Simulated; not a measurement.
# RuTi, PBE: a self-consistent calculation at fixed positions

Program: an electronic-structure code (development build), plane waves with its own PAW datasets. The cell is a known structure type with other elements put in, at an estimated volume. It was generated, and needn't be a real material.

## Input

Lengths are in Å, energies in eV and positions fractional. Keys for the starting density, mixing and convergence are left out.

```yaml
crystal:
  lattice:
    - [2.815462, 0.0, 0.0]
    - [0.0, 2.815462, 0.0]
    - [0.0, 0.0, 3.641199]
  atoms:
    - { symbol: Ru, position: [0.5, 0.5, 0.5] }
    - { symbol: Ti, position: [0.0, 0.0, 0.0] }
kpoints:
  mp_grid: { grid: [6, 6, 5], shift: [0.0, 0.0, 0.5] }
magnetization:
  spin_polarized: false
scf:
  occupations: { method: cold, width: 0.1518 }
  lower_state_search: "off"
hamiltonian:
  pseudopotentials: { kind: paw }
  xc: pbe
basis:
  ecutwfc: 420
```

## Result

- Free energy: -8379.1168 eV per cell, -4189.5584 eV per atom (its zero depends on the PAW datasets)
- Energy extrapolated to zero smearing: -8379.1171 eV per cell
- Valence electrons: 28
- k-points at the start of the run: 30
- Spin: not polarised

Electrons near each atom are the smooth valence density's integral over a sphere (radii in Å: Ru 1.40, Ti 1.40). The spheres may overlap, only waves up to 11 Å⁻¹ are summed, and the values aren't ionic charges.

| Atom | Electrons |
|---|---|
| Ru 1 | 15.36 |
| Ti 2 | 11.22 |

Long-wave Fourier components of the smooth valence density, as the integral over the cell of the density times exp(-iG·r), in electrons:

| h k l | d, Å | Re | Im |
|---|---|---|---|
| 0 0 1 | 3.641 | -2.90 | 0.00 |
| 0 1 0 | 2.816 | -2.19 | 0.00 |
| 1 0 0 | 2.816 | -2.19 | 0.00 |
| 0 1 1 | 2.227 | 12.2 | 0.00 |
| 0 1 -1 | 2.227 | 12.2 | 0.00 |
| 1 0 1 | 2.227 | 12.2 | 0.00 |
| 1 0 -1 | 2.227 | 12.2 | 0.00 |
| 1 1 0 | 1.991 | 10.5 | 0.00 |
| 1 -1 0 | 1.991 | 10.5 | 0.00 |
| 0 0 2 | 1.821 | 8.96 | 0.00 |
| 1 1 1 | 1.747 | -0.47 | 0.00 |
| 1 1 -1 | 1.747 | -0.47 | 0.00 |
| 1 -1 1 | 1.747 | -0.47 | 0.00 |
| 1 -1 -1 | 1.747 | -0.47 | 0.00 |

This state isn't known to be the ground state.
